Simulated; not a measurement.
# Rh3Cr3P3, PBE0: a self-consistent calculation at fixed positions

Program: an electronic-structure code (development build), plane waves with its own PAW datasets. The cell is a known structure type with other elements put in, at an estimated volume. It was generated, and needn't be a real material.

## Input

Lengths are in Å, energies in eV and positions fractional. Keys for the starting density, mixing and convergence are left out.

```yaml
crystal:
  lattice:
    - [6.175639, 0.0, 0.0]
    - [-3.08782, 5.348264, 0.0]
    - [0.0, 0.0, 3.596652]
  atoms:
    - { symbol: Rh, position: [0.261, 0.0, 0.0] }
    - { symbol: Rh, position: [0.739, 0.739, 0.0] }
    - { symbol: Rh, position: [0.0, 0.261, 0.0] }
    - { symbol: Cr, position: [0.588, 0.0, 0.5] }
    - { symbol: Cr, position: [0.412, 0.412, 0.5] }
    - { symbol: Cr, position: [0.0, 0.588, 0.5] }
    - { symbol: P, position: [0.0, 0.0, 0.5] }
    - { symbol: P, position: [0.3333, 0.6667, 0.0] }
    - { symbol: P, position: [0.6667, 0.3333, 0.0] }
kpoints:
  mp_grid: { grid: [2, 2, 4], shift: [0, 0, 0] }
magnetization:
  spin_polarized: false
scf:
  occupations: { method: fermi_dirac }
hamiltonian:
  pseudopotentials: { kind: paw }
  xc: pbe0
basis:
  ecutwfc: 420
```

## Result

The hybrid ran on the mesh above. Its free energy and density were then corrected to a 4×4×5 mesh, by adding the change that a PBE run showed between the two meshes.

- Free energy: -31613.1193 eV per cell, -3512.5688 eV per atom (its zero depends on the PAW datasets)
- Valence electrons: 108
- k-points at the start of the run: 9
- Spin: not polarised

Electrons near each atom are the smooth valence density's integral over a sphere (radii in Å: Rh 1.40, Cr 1.40, P 1.39). The spheres may overlap, only waves up to 11 Å⁻¹ are summed, and the values aren't ionic charges.

| Atom | Electrons |
|---|---|
| Rh 1 | 16.77 |
| Rh 2 | 16.77 |
| Rh 3 | 16.77 |
| Cr 4 | 13.37 |
| Cr 5 | 13.36 |
| Cr 6 | 13.37 |
| P 7 | 5.25 |
| P 8 | 5.21 |
| P 9 | 5.21 |

Long-wave Fourier components of the smooth valence density, as its integral over the cell times exp(-iG·r), in electrons:

| h k l | d, Å | Re | Im |
|---|---|---|---|
| 0 1 0 | 5.348 | 4.02 | 0.00 |
| 1 0 0 | 5.348 | 4.02 | 0.00 |
| 1 -1 0 | 5.348 | 4.01 | 0.00 |
| 0 0 1 | 3.597 | 7.87 | 0.00 |
| 1 1 0 | 3.088 | -19.0 | -4.91 |
| 1 -2 0 | 3.088 | -19.0 | -4.91 |
| 2 -1 0 | 3.088 | -19.0 | 4.91 |
| 0 1 1 | 2.985 | 12.2 | 0.00 |
| 0 1 -1 | 2.985 | 12.2 | 0.00 |
| 1 0 1 | 2.985 | 12.2 | 0.00 |
| 1 0 -1 | 2.985 | 12.2 | 0.00 |
| 1 -1 1 | 2.985 | 12.2 | 0.00 |
| 1 -1 -1 | 2.985 | 12.2 | 0.00 |
| 0 2 0 | 2.674 | 6.84 | 0.00 |

This state isn't known to be the ground state.
